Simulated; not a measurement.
# Nb4O5FK, PBE: a self-consistent calculation at fixed positions

Program: an electronic-structure code (development build), plane waves with its own PAW datasets. The cell matches entry 1520792 of the Crystallography Open Database, at 0.992 times its volume per atom.

## Input

Lengths are in Å, energies in eV and positions fractional. Keys for the starting density, mixing and convergence are left out.

```yaml
crystal:
  lattice:
    - [4.144459, 0.0, 0.0]
    - [0.0, 4.144459, 0.0]
    - [0.0, 0.0, 8.355748]
  atoms:
    - { symbol: Nb, position: [0.5, 0.0, 0.0] }
    - { symbol: Nb, position: [0.0, 0.5, 0.0] }
    - { symbol: O, position: [0.0, 0.0, 0.0] }
    - { symbol: Nb, position: [0.5, 0.5, 0.2396] }
    - { symbol: Nb, position: [0.5, 0.5, 0.7604] }
    - { symbol: F, position: [0.5, 0.5, 0.5] }
    - { symbol: O, position: [0.0, 0.5, 0.252] }
    - { symbol: O, position: [0.5, 0.0, 0.252] }
    - { symbol: O, position: [0.0, 0.5, 0.748] }
    - { symbol: O, position: [0.5, 0.0, 0.748] }
    - { symbol: K, position: [0.0, 0.0, 0.5] }
kpoints:
  mp_grid: { grid: [4, 4, 2], shift: [0.0, 0.0, 0.5] }
magnetization:
  spin_polarized: false
scf:
  occupations: { method: fermi_dirac }
  lower_state_search: "off"
hamiltonian:
  pseudopotentials: { kind: paw }
  xc: pbe
basis:
  ecutwfc: 420
```

## Result

- Free energy: -23402.8439 eV per cell, -2127.5313 eV per atom (its zero depends on the PAW datasets)
- Energy extrapolated to zero smearing: -23402.7936 eV per cell
- Valence electrons: 98
- k-points at the start of the run: 6
- Spin: not polarised

Electrons near each atom are the smooth valence density's integral over a sphere (radii in Å: Nb 1.40, O 0.95, F 0.96, K 1.40). The spheres may overlap, only waves up to 11 Å⁻¹ are summed, and the values aren't ionic charges.

| Atom | Electrons |
|---|---|
| Nb 1 | 11.84 |
| Nb 2 | 11.84 |
| O 3 | 5.84 |
| Nb 4 | 11.68 |
| Nb 5 | 11.68 |
| F 6 | 6.74 |
| O 7 | 5.75 |
| O 8 | 5.75 |
| O 9 | 5.75 |
| O 10 | 5.75 |
| K 11 | 7.86 |

Long-wave Fourier components of the smooth valence density, as the integral over the cell of the density times exp(-iG·r), in electrons:

| h k l | d, Å | Re | Im |
|---|---|---|---|
| 0 0 1 | 8.356 | 15.7 | 0.00 |
| 0 0 2 | 4.178 | -2.53 | 0.00 |
| 0 1 0 | 4.144 | -12.7 | 0.00 |
| 1 0 0 | 4.144 | -12.7 | 0.00 |
| 0 1 1 | 3.713 | 3.49 | 0.00 |
| 0 1 -1 | 3.713 | 3.49 | 0.00 |
| 1 0 1 | 3.713 | 3.49 | 0.00 |
| 1 0 -1 | 3.713 | 3.49 | 0.00 |
| 0 1 2 | 2.942 | 16.6 | 0.00 |
| 0 1 -2 | 2.942 | 16.6 | 0.00 |
| 1 0 2 | 2.942 | 16.6 | 0.00 |
| 1 0 -2 | 2.942 | 16.6 | 0.00 |
| 1 1 0 | 2.931 | -2.77 | 0.00 |
| 1 -1 0 | 2.931 | -2.77 | 0.00 |

This state isn't known to be the ground state.
